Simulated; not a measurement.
# GeHo3, PBE: a self-consistent calculation at fixed positions

Program: an electronic-structure code (development build), plane waves with its own PAW datasets. The cell is a known structure type with other elements put in, then strained and with its atoms displaced. It was generated, and needn't be a real material.

## Input

Lengths are in Å, energies in eV and positions fractional. Keys for the starting density, mixing and convergence are left out.

```yaml
crystal:
  lattice:
    - [4.450933, -0.003373, -0.056697]
    - [-0.003373, 4.554593, -0.006071]
    - [-0.056697, -0.006071, 4.651642]
  atoms:
    - { symbol: Ge, position: [1.7e-05, 0.028225, 0.999595] }
    - { symbol: Ho, position: [0.000831, 0.50251, 0.507792] }
    - { symbol: Ho, position: [0.482521, 0.034323, 0.502011] }
    - { symbol: Ho, position: [0.511642, 0.529688, 0.984272] }
kpoints:
  mp_grid: { grid: [4, 4, 4], shift: [0.0, 0.5, 0.0] }
magnetization:
  spin_polarized: false
scf:
  occupations: { method: fermi_dirac }
  lower_state_search: "off"
hamiltonian:
  pseudopotentials: { kind: paw }
  xc: pbe
basis:
  ecutwfc: 420
```

## Result

- Free energy: -38247.6505 eV per cell, -9561.9126 eV per atom (its zero depends on the PAW datasets)
- Energy extrapolated to zero smearing: -38246.7457 eV per cell
- Valence electrons: 77
- k-points at the start of the run: 32
- Spin: not polarised

Electrons near each atom are the smooth valence density's integral over a sphere (radii in Å: Ge 1.40, Ho 1.40). The spheres may overlap, only waves up to 11 Å⁻¹ are summed, and the values aren't ionic charges.

| Atom | Electrons |
|---|---|
| Ge 1 | 12.94 |
| Ho 2 | 19.14 |
| Ho 3 | 19.13 |
| Ho 4 | 19.13 |

Long-wave Fourier components of the smooth valence density, as its integral over the cell times exp(-iG·r), in electrons:

| h k l | d, Å | Re | Im |
|---|---|---|---|
| 0 0 1 | 4.651 | -5.30 | 2.78 |
| 0 1 0 | 4.555 | -5.47 | -2.31 |
| 1 0 0 | 4.450 | -4.99 | -0.71 |
| 0 1 -1 | 3.258 | -3.38 | 5.58 |
| 1 0 -1 | 3.256 | -3.96 | 3.55 |
| 0 1 1 | 3.250 | -3.83 | 1.79 |
| 1 -1 0 | 3.185 | -3.52 | -1.29 |
| 1 1 0 | 3.180 | -4.56 | -3.61 |
| 1 0 1 | 3.176 | -4.04 | 1.79 |
| 1 1 -1 | 2.650 | 45.1 | -6.74 |
| 1 -1 -1 | 2.648 | 45.2 | 6.57 |
| 1 -1 1 | 2.609 | 44.5 | 7.44 |
| 1 1 1 | 2.602 | 45.0 | -5.78 |
| 0 0 2 | 2.325 | 41.1 | 0.85 |

This state isn't known to be the ground state.
